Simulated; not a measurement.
# HPd, PBEsol with spin-orbit coupling: a self-consistent calculation at fixed positions

Program: an electronic-structure code (development build), plane waves with its own PAW datasets. The cell matches entry 9008697 of the Crystallography Open Database, at 1.043 times its volume per atom.

## Input

Lengths are in Å, energies in eV and positions fractional. Keys for the starting density, mixing and convergence are left out.

```yaml
crystal:
  lattice:
    - [0.0, 2.038513, 2.038513]
    - [2.038513, 0.0, 2.038513]
    - [2.038513, 2.038513, 0.0]
  atoms:
    - { symbol: H, position: [0.0, 0.0, 0.0] }
    - { symbol: Pd, position: [0.5, 0.5, 0.5], spin: 1, spin_axis: [0.70711, 0.70711, 0.0] }
kpoints:
  mp_grid: { grid: [8, 8, 8], shift: [0.0, 0.0, 0.0] }
magnetization:
  noncollinear: true
  spin_orbit: true
scf:
  occupations: { method: fermi_dirac }
hamiltonian:
  pseudopotentials: { kind: paw_fr }
  xc: pbesol
basis:
  ecutwfc: 420
```

## Result

- Free energy: -6924.6193 eV per cell, -3462.3097 eV per atom (its zero depends on the PAW datasets)
- Energy extrapolated to zero smearing: -6924.6102 eV per cell
- Valence electrons: 19
- k-points at the start of the run: 95
- Spin: spinor wavefunctions, with every site's spin moment under 0.01 μB

Electrons near each atom are the smooth valence density's integral over a sphere (radii in Å: H 0.66, Pd 1.40). The spheres may overlap, only waves up to 11 Å⁻¹ are summed, and the values aren't ionic charges.

| Atom | Electrons |
|---|---|
| H 1 | 0.60 |
| Pd 2 | 17.47 |

Long-wave Fourier components of the smooth valence density, as its integral over the cell times exp(-iG·r), in electrons:

| h k l | d, Å | Re | Im |
|---|---|---|---|
| 0 0 1 | 2.354 | -8.73 | 0.00 |
| 0 1 0 | 2.354 | -8.73 | 0.00 |
| 1 0 0 | 2.354 | -8.73 | 0.00 |
| 1 1 1 | 2.354 | -8.73 | 0.00 |
| 0 1 1 | 2.038 | 7.98 | 0.00 |
| 1 0 1 | 2.038 | 7.98 | 0.00 |
| 1 1 0 | 2.038 | 7.98 | 0.00 |
| 0 1 -1 | 1.441 | 3.99 | 0.00 |
| 1 0 -1 | 1.441 | 3.99 | 0.00 |
| 1 1 2 | 1.441 | 3.99 | 0.00 |
| 1 2 1 | 1.441 | 3.99 | 0.00 |
| 1 -1 0 | 1.441 | 3.99 | 0.00 |
| 2 1 1 | 1.441 | 3.99 | 0.00 |
| 0 1 2 | 1.229 | -2.14 | 0.00 |

This state isn't known to be the ground state.
